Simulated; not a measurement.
# Ni5Si4Tm4, r2SCAN: a self-consistent calculation at fixed positions

Program: an electronic-structure code (development build), plane waves with its own PAW datasets. The system is an isolated atom, molecule or cluster in a periodic box.

## Input

Lengths are in Å, energies in eV and positions fractional. Keys for the starting density, mixing and convergence are left out.

```yaml
crystal:
  lattice:
    - [14.924919, 0.0, 0.0]
    - [0.0, 15.140185, 0.0]
    - [0.0, 0.0, 14.656322]
  atoms:
    - { symbol: Ni, position: [0.601425246, 0.596280324, 0.406929056] }
    - { symbol: Si, position: [0.463264958, 0.58269833, 0.417990445] }
    - { symbol: Ni, position: [0.520061757, 0.49110012, 0.518147837] }
    - { symbol: Ni, position: [0.646439316, 0.520733955, 0.6381907] }
    - { symbol: Si, position: [0.664783331, 0.498342948, 0.493091375] }
    - { symbol: Si, position: [0.497916906, 0.512490341, 0.658640022] }
    - { symbol: Tm, position: [0.544546975, 0.669549492, 0.567245025] }
    - { symbol: Ni, position: [0.395476954, 0.462875121, 0.390241688] }
    - { symbol: Ni, position: [0.428572577, 0.382270126, 0.630347073] }
    - { symbol: Si, position: [0.453948543, 0.364603409, 0.481343363] }
    - { symbol: Tm, position: [0.582368963, 0.412755123, 0.341359978] }
    - { symbol: Tm, position: [0.335216669, 0.542389184, 0.55842746] }
    - { symbol: Tm, position: [0.614002501, 0.330450508, 0.582989562] }
kpoints:
  mp_grid: { grid: [1, 1, 1], shift: [0.0, 0.0, 0.0] }
magnetization:
  spin_polarized: false
scf:
  occupations: { method: methfessel_paxton, width: 0.0671 }
  lower_state_search: standard
hamiltonian:
  pseudopotentials: { kind: paw }
  xc: r2scan
basis:
  ecutwfc: 500
```

## Result

- Free energy: -83459.6374 eV per cell, -6419.9721 eV per atom (its zero depends on the PAW datasets)
- Energy extrapolated to zero smearing: -83459.6470 eV per cell
- Valence electrons: 198
- k-points at the start of the run: 1
- Spin: not polarised

Electrons near each atom are the smooth valence density's integral over a sphere (radii in Å: Ni 1.38, Si 1.40, Tm 1.40). The spheres may overlap, only waves up to 11 Å⁻¹ are summed, and the values aren't ionic charges.

| Atom | Electrons |
|---|---|
| Ni 1 | 17.87 |
| Si 2 | 3.91 |
| Ni 3 | 18.56 |
| Ni 4 | 17.68 |
| Si 5 | 3.71 |
| Si 6 | 3.66 |
| Tm 7 | 20.94 |
| Ni 8 | 17.77 |
| Ni 9 | 17.59 |
| Si 10 | 3.60 |
| Tm 11 | 20.89 |
| Tm 12 | 20.89 |
| Tm 13 | 20.88 |

Long-wave Fourier components of the smooth valence density, as its integral over the cell times exp(-iG·r), in electrons:

| h k l | d, Å | Re | Im |
|---|---|---|---|
| 0 1 0 | 15.140 | -157 | -11.1 |
| 1 0 0 | 14.925 | -156 | 22.2 |
| 0 0 1 | 14.656 | -156 | 17.6 |
| 1 1 0 | 10.629 | 124 | -2.44 |
| 1 -1 0 | 10.629 | 119 | -20.5 |
| 0 1 1 | 10.530 | 123 | -5.08 |
| 0 1 -1 | 10.530 | 122 | 12.2 |
| 1 0 1 | 10.457 | 122 | -25.0 |
| 1 0 -1 | 10.457 | 123 | -3.43 |
| 1 1 1 | 8.604 | -97.2 | 6.64 |
| 1 1 -1 | 8.604 | -96.1 | -1.36 |
| 1 -1 1 | 8.604 | -93.6 | 10.3 |
| 1 -1 -1 | 8.604 | -92.6 | 5.16 |
| 0 2 0 | 7.570 | 70.3 | 14.1 |

This state isn't known to be the ground state.
